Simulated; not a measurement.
# Pt2AgCu, PBE: a self-consistent calculation at fixed positions

Program: an electronic-structure code (development build), plane waves with its own PAW datasets. The cell is a known structure type with other elements put in, then strained and with its atoms displaced. It was generated, and needn't be a real material.

## Input

Lengths are in Å, energies in eV and positions fractional. Keys for the starting density, mixing and convergence are left out.

```yaml
crystal:
  lattice:
    - [0.111499, 3.228479, -0.068091]
    - [3.165274, -1.49365, -0.039244]
    - [2.057673, 0.207401, -6.09634]
  atoms:
    - { symbol: Pt, position: [0.143585, 0.281845, 0.300423] }
    - { symbol: Pt, position: [0.855124, 0.703494, 0.701993] }
    - { symbol: Ag, position: [0.99435, 0.987914, 0.005947] }
    - { symbol: Cu, position: [0.487289, 0.990903, 0.497757] }
kpoints:
  mp_grid: { grid: [6, 6, 3], shift: [0.0, 0.5, 0.0] }
magnetization:
  spin_polarized: true
  magnetic_field: -38.64
scf:
  occupations: { method: fermi_dirac }
hamiltonian:
  pseudopotentials: { kind: paw }
  xc: pbe
basis:
  ecutwfc: 420
```

## Result

- Free energy: -39255.0473 eV per cell, -9813.7618 eV per atom (its zero depends on the PAW datasets)
- Energy extrapolated to zero smearing: -39255.0047 eV per cell
- Valence electrons: 74
- k-points at the start of the run: 54
- Spin: collinear, with every site's spin moment under 0.01 μB

Electrons near each atom are the smooth valence density's integral over a sphere (radii in Å: Pt 1.40, Ag 1.40, Cu 1.40). The spheres may overlap, only waves up to 11 Å⁻¹ are summed, and the values aren't ionic charges.

| Atom | Electrons |
|---|---|
| Pt 1 | 17.60 |
| Pt 2 | 17.52 |
| Ag 3 | 18.33 |
| Cu 4 | 20.98 |

Long-wave Fourier components of the smooth valence density, as its integral over the cell times exp(-iG·r), in electrons:

| h k l | d, Å | Re | Im |
|---|---|---|---|
| 0 0 1 | 6.044 | -10.2 | -0.81 |
| 0 1 1 | 3.169 | -21.1 | -1.30 |
| 0 1 0 | 3.025 | 22.0 | 1.55 |
| 0 0 2 | 3.022 | 9.39 | -0.27 |
| 1 0 0 | 2.909 | 11.1 | -0.65 |
| 1 0 1 | 2.853 | 6.86 | 1.38 |
| 1 -1 0 | 2.781 | 10.2 | -1.32 |
| 1 -1 -1 | 2.650 | 7.11 | 0.71 |
| 0 1 2 | 2.630 | 39.2 | 1.62 |
| 1 0 -1 | 2.437 | 33.1 | 1.73 |
| 1 -1 1 | 2.418 | 33.0 | -0.81 |
| 0 1 -1 | 2.399 | 14.3 | 1.53 |
| 1 0 2 | 2.343 | -3.30 | -1.76 |
| 1 -1 -2 | 2.181 | -3.40 | 0.41 |

This state isn't known to be the ground state.
